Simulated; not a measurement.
# LiCoF6, r2SCAN: a self-consistent calculation at fixed positions

Program: an electronic-structure code (development build), plane waves with its own PAW datasets. The cell is a known structure type with other elements put in, then strained and with its atoms displaced. It was generated, and needn't be a real material.

## Input

Lengths are in Å, energies in eV and positions fractional. Keys for the starting density, mixing and convergence are left out.

```yaml
crystal:
  lattice:
    - [2.508787, 4.278895, 0.002994]
    - [-2.353669, 4.189337, 0.087117]
    - [-0.12744, -2.775906, 4.268352]
  atoms:
    - { symbol: Li, position: [0.524229, 0.467515, 0.491029] }
    - { symbol: Co, position: [0.010343, 0.988005, 0.988614] }
    - { symbol: F, position: [0.244258, 0.905621, 0.788123] }
    - { symbol: F, position: [0.60364, 0.257848, 0.768056] }
    - { symbol: F, position: [0.905043, 0.630965, 0.799169] }
    - { symbol: F, position: [0.771729, 0.099878, 0.253507] }
    - { symbol: F, position: [0.34974, 0.78096, 0.239175] }
    - { symbol: F, position: [0.123782, 0.36298, 0.221442] }
kpoints:
  mp_grid: { grid: [5, 5, 4], shift: [0.0, 0.5, 0.0] }
magnetization:
  spin_polarized: false
scf:
  occupations: { method: fermi_dirac }
  lower_state_search: "off"
hamiltonian:
  pseudopotentials: { kind: paw }
  xc: r2scan
basis:
  ecutwfc: 500
```

## Result

- Free energy: -10192.5934 eV per cell, -1274.0742 eV per atom (its zero depends on the PAW datasets)
- Energy extrapolated to zero smearing: -10192.4407 eV per cell
- Valence electrons: 62
- k-points at the start of the run: 51
- Spin: not polarised

Electrons near each atom are the smooth valence density's integral over a sphere (radii in Å: Li 1.40, Co 1.39, F 0.96). The spheres may overlap, only waves up to 11 Å⁻¹ are summed, and the values aren't ionic charges.

| Atom | Electrons |
|---|---|
| Li 1 | 3.79 |
| Co 2 | 18.88 |
| F 3 | 6.69 |
| F 4 | 6.65 |
| F 5 | 6.67 |
| F 6 | 6.63 |
| F 7 | 6.72 |
| F 8 | 6.63 |

Long-wave Fourier components of the smooth valence density, as its integral over the cell times exp(-iG·r), in electrons:

| h k l | d, Å | Re | Im |
|---|---|---|---|
| 0 0 1 | 4.296 | 17.3 | 0.42 |
| 1 0 0 | 4.040 | 13.6 | -2.66 |
| 0 1 0 | 3.996 | 14.3 | 0.08 |
| 1 1 -1 | 3.994 | 11.8 | -0.90 |
| 1 0 -1 | 3.600 | 20.4 | -2.07 |
| 1 1 0 | 3.574 | 18.8 | 0.83 |
| 0 1 -1 | 3.423 | 17.5 | 2.92 |
| 0 1 1 | 2.597 | 9.13 | 1.80 |
| 1 0 1 | 2.550 | 10.8 | -2.17 |
| 1 1 -2 | 2.536 | 9.29 | -2.94 |
| 2 1 -1 | 2.480 | -2.89 | -1.37 |
| 1 -1 0 | 2.429 | 0.22 | -3.88 |
| 1 2 -1 | 2.401 | -0.43 | 0.76 |
| 1 0 -2 | 2.228 | 9.58 | -1.07 |

This state isn't known to be the ground state.
